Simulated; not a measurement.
# CeC6N6, r2SCAN: a self-consistent calculation at fixed positions

Program: an electronic-structure code (development build), plane waves with its own PAW datasets. The system is an isolated atom, molecule or cluster in a periodic box.

## Input

Lengths are in Å, energies in eV and positions fractional. Keys for the starting density, mixing and convergence are left out.

```yaml
crystal:
  lattice:
    - [15.654587, 0.0, 0.0]
    - [0.0, 15.654587, 0.0]
    - [0.0, 0.0, 15.654587]
  atoms:
    - { symbol: Ce, position: [0.5, 0.5, 0.5], spin: 1 }
    - { symbol: C, position: [0.677527832, 0.5, 0.5] }
    - { symbol: "N", position: [0.751627519, 0.5, 0.5] }
    - { symbol: C, position: [0.5, 0.677527832, 0.5] }
    - { symbol: "N", position: [0.5, 0.751627519, 0.5] }
    - { symbol: C, position: [0.322472168, 0.5, 0.5] }
    - { symbol: "N", position: [0.248372481, 0.5, 0.5] }
    - { symbol: C, position: [0.5, 0.322472168, 0.5] }
    - { symbol: "N", position: [0.5, 0.248372481, 0.5] }
    - { symbol: C, position: [0.5, 0.5, 0.677527832] }
    - { symbol: "N", position: [0.5, 0.5, 0.751627519] }
    - { symbol: C, position: [0.5, 0.5, 0.322472168] }
    - { symbol: "N", position: [0.5, 0.5, 0.248372481] }
kpoints:
  mp_grid: { grid: [1, 1, 1], shift: [0.0, 0.0, 0.0] }
magnetization:
  spin_polarized: true
scf:
  occupations: { method: cold, width: 0.061 }
hamiltonian:
  pseudopotentials: { kind: paw }
  xc: r2scan
basis:
  ecutwfc: 500
```

## Result

- Free energy: -10392.3162 eV per cell, -799.4089 eV per atom (its zero depends on the PAW datasets)
- Energy extrapolated to zero smearing: -10392.3162 eV per cell
- Valence electrons: 66
- k-points at the start of the run: 1 (the crystal's symmetry wasn't imposed)
- Spin: collinear
- Total spin moment of the cell: about -2.0 μB

Electrons near each atom are the smooth valence density's integral over a sphere (radii in Å: Ce 1.40, C 1.06, N 1.02). The spheres may overlap, only waves up to 11 Å⁻¹ are summed, and the values aren't ionic charges. The spin moments are the program's own, from other spheres that don't overlap.

| Atom | Electrons | Spin moment, μB |
|---|---|---|
| Ce 1 | 8.94 | 0.52 |
| C 2 | 4.49 | -0.06 |
| N 3 | 5.16 | -0.09 |
| C 4 | 4.49 | -0.06 |
| N 5 | 5.16 | -0.09 |
| C 6 | 4.49 | -0.06 |
| N 7 | 5.16 | -0.09 |
| C 8 | 4.49 | -0.06 |
| N 9 | 5.16 | -0.09 |
| C 10 | 4.49 | -0.06 |
| N 11 | 5.16 | -0.09 |
| C 12 | 4.49 | -0.06 |
| N 13 | 5.16 | -0.09 |

Long-wave Fourier components of the smooth valence density, as its integral over the cell times exp(-iG·r), in electrons:

| h k l | d, Å | Re | Im |
|---|---|---|---|
| 0 0 1 | 15.655 | -49.9 | 0.00 |
| 0 1 0 | 15.655 | -49.9 | 0.00 |
| 1 0 0 | 15.655 | -49.9 | 0.00 |
| 0 1 1 | 11.069 | 34.4 | 0.00 |
| 0 1 -1 | 11.069 | 34.4 | 0.00 |
| 1 0 1 | 11.069 | 34.4 | 0.00 |
| 1 0 -1 | 11.069 | 34.4 | 0.00 |
| 1 1 0 | 11.069 | 34.4 | 0.00 |
| 1 -1 0 | 11.069 | 34.4 | 0.00 |
| 1 1 1 | 9.038 | -19.5 | 0.00 |
| 1 1 -1 | 9.038 | -19.5 | 0.00 |
| 1 -1 1 | 9.038 | -19.5 | 0.00 |
| 1 -1 -1 | 9.038 | -19.5 | 0.00 |
| 0 0 2 | 7.827 | 29.3 | 0.00 |

This state isn't known to be the ground state.
